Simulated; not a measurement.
# La6I6Ru2, PBEsol: a self-consistent calculation at fixed positions

Program: an electronic-structure code (development build), plane waves with its own PAW datasets. The cell is strained, with displaced atoms. It was generated, and needn't be a real material.

## Input

Lengths are in Å, energies in eV and positions fractional. Keys for the starting density, mixing and convergence are left out.

```yaml
crystal:
  lattice:
    - [9.33177157, -0.01423913, 0.02570935]
    - [-0.00662486, 4.3738504, -0.00509998]
    - [-0.71022981, -0.01349868, 12.49342203]
  atoms:
    - { symbol: La, position: [0.09764635, 0.25370493, 0.89224874] }
    - { symbol: La, position: [0.90225298, 0.7453855, 0.10929094] }
    - { symbol: La, position: [0.11997435, 0.24715262, 0.33518374] }
    - { symbol: La, position: [0.88095891, 0.75412871, 0.66369738] }
    - { symbol: La, position: [0.31632642, 0.74143072, 0.12257634] }
    - { symbol: La, position: [0.67861188, 0.2444669, 0.87882734] }
    - { symbol: I, position: [0.39368265, 0.74948777, 0.8622698] }
    - { symbol: I, position: [0.60615449, 0.25133629, 0.13739193] }
    - { symbol: I, position: [0.37494006, 0.74735329, 0.38101281] }
    - { symbol: I, position: [0.62274368, 0.25131371, 0.61662518] }
    - { symbol: I, position: [0.13590455, 0.25384462, 0.61792001] }
    - { symbol: I, position: [0.8621929, 0.75418887, 0.38644517] }
    - { symbol: Ru, position: [0.11335519, 0.254778, 0.12735667] }
    - { symbol: Ru, position: [0.88576832, 0.75648724, 0.87315843] }
kpoints:
  mp_grid: { grid: [2, 4, 2], shift: [0.0, 0.5, 0.0] }
magnetization:
  spin_polarized: false
scf:
  occupations: { method: fermi_dirac }
  lower_state_search: "off"
hamiltonian:
  pseudopotentials: { kind: paw }
  xc: pbesol
basis:
  ecutwfc: 420
```

## Result

- Free energy: -93209.5397 eV per cell, -6657.8243 eV per atom (its zero depends on the PAW datasets)
- Energy extrapolated to zero smearing: -93209.4648 eV per cell
- Valence electrons: 200
- k-points at the start of the run: 8
- Spin: not polarised

Electrons near each atom are the smooth valence density's integral over a sphere (radii in Å: La 1.40, I 1.40, Ru 1.40). The spheres may overlap, only waves up to 11 Å⁻¹ are summed, and the values aren't ionic charges.

| Atom | Electrons |
|---|---|
| La 1 | 8.26 |
| La 2 | 8.26 |
| La 3 | 8.32 |
| La 4 | 8.31 |
| La 5 | 8.25 |
| La 6 | 8.23 |
| I 7 | 15.12 |
| I 8 | 15.12 |
| I 9 | 15.12 |
| I 10 | 15.11 |
| I 11 | 15.12 |
| I 12 | 15.11 |
| Ru 13 | 15.33 |
| Ru 14 | 15.30 |

Long-wave Fourier components of the smooth valence density, as its integral over the cell times exp(-iG·r), in electrons:

| h k l | d, Å | Re | Im |
|---|---|---|---|
| 0 0 1 | 12.495 | 14.5 | -0.04 |
| 1 0 0 | 9.318 | 17.9 | -0.15 |
| 1 0 -1 | 7.671 | 14.5 | -0.34 |
| 1 0 1 | 7.284 | -13.3 | -0.27 |
| 0 0 2 | 6.248 | -3.15 | -0.16 |
| 1 0 -2 | 5.324 | -1.26 | 1.49 |
| 1 0 2 | 5.064 | 1.76 | 0.69 |
| 2 0 0 | 4.659 | 2.97 | -0.31 |
| 2 0 -1 | 4.445 | 5.10 | -0.96 |
| 0 1 0 | 4.374 | -0.49 | -0.02 |
| 2 0 1 | 4.290 | 6.65 | 0.26 |
| 0 0 3 | 4.165 | -11.4 | 0.08 |
| 0 1 -1 | 4.131 | -2.90 | -0.98 |
| 0 1 1 | 4.125 | 2.35 | 0.56 |

This state isn't known to be the ground state.
